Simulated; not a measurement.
# SmPd2Tl2, r2SCAN: a self-consistent calculation at fixed positions

Program: an electronic-structure code (development build), plane waves with its own PAW datasets. The cell is a known structure type with other elements put in, at an estimated volume. It was generated, and needn't be a real material.

## Input

Lengths are in Å, energies in eV and positions fractional. Keys for the starting density, mixing and convergence are left out.

```yaml
crystal:
  lattice:
    - [0.0, 4.496774, 0.0]
    - [4.496774, 0.0, 0.0]
    - [2.248387, 2.248387, -5.552455]
  atoms:
    - { symbol: Sm, position: [0.0, 0.0, 0.0] }
    - { symbol: Pd, position: [0.75, 0.25, 0.5] }
    - { symbol: Pd, position: [0.25, 0.75, 0.5] }
    - { symbol: Tl, position: [0.3814, 0.3814, 0.2372] }
    - { symbol: Tl, position: [0.6186, 0.6186, 0.7628] }
kpoints:
  mp_grid: { grid: [4, 4, 3], shift: [0.0, 0.0, 0.0] }
magnetization:
  spin_polarized: false
scf:
  occupations: { method: fermi_dirac, width: 0.0843 }
  lower_state_search: standard
hamiltonian:
  pseudopotentials: { kind: paw }
  xc: r2scan
basis:
  ecutwfc: 500
```

## Result

- Free energy: -45143.4187 eV per cell, -9028.6837 eV per atom (its zero depends on the PAW datasets)
- Energy extrapolated to zero smearing: -45143.3416 eV per cell
- Valence electrons: 78
- k-points at the start of the run: 17
- Spin: not polarised

Electrons near each atom are the smooth valence density's integral over a sphere (radii in Å: Sm 1.40, Pd 1.40, Tl 1.40). The spheres may overlap, only waves up to 11 Å⁻¹ are summed, and the values aren't ionic charges.

| Atom | Electrons |
|---|---|
| Sm 1 | 13.61 |
| Pd 2 | 17.35 |
| Pd 3 | 17.35 |
| Tl 4 | 11.60 |
| Tl 5 | 11.60 |

Long-wave Fourier components of the smooth valence density, as its integral over the cell times exp(-iG·r), in electrons:

| h k l | d, Å | Re | Im |
|---|---|---|---|
| 0 0 1 | 5.553 | -17.0 | 0.00 |
| 0 1 0 | 4.168 | -2.32 | 0.00 |
| 0 1 1 | 4.168 | -2.32 | 0.00 |
| 1 0 0 | 4.168 | -2.32 | 0.00 |
| 1 0 1 | 4.168 | -2.32 | 0.00 |
| 1 1 1 | 3.180 | -0.66 | 0.00 |
| 1 -1 0 | 3.180 | -0.65 | 0.00 |
| 0 1 2 | 2.858 | 16.3 | 0.00 |
| 0 1 -1 | 2.858 | 16.3 | 0.00 |
| 1 0 2 | 2.858 | 16.3 | 0.00 |
| 1 0 -1 | 2.858 | 16.3 | 0.00 |
| 0 0 2 | 2.776 | 17.3 | 0.00 |
| 1 1 0 | 2.759 | 30.8 | 0.00 |
| 1 1 2 | 2.759 | 30.8 | 0.00 |

This state isn't known to be the ground state.
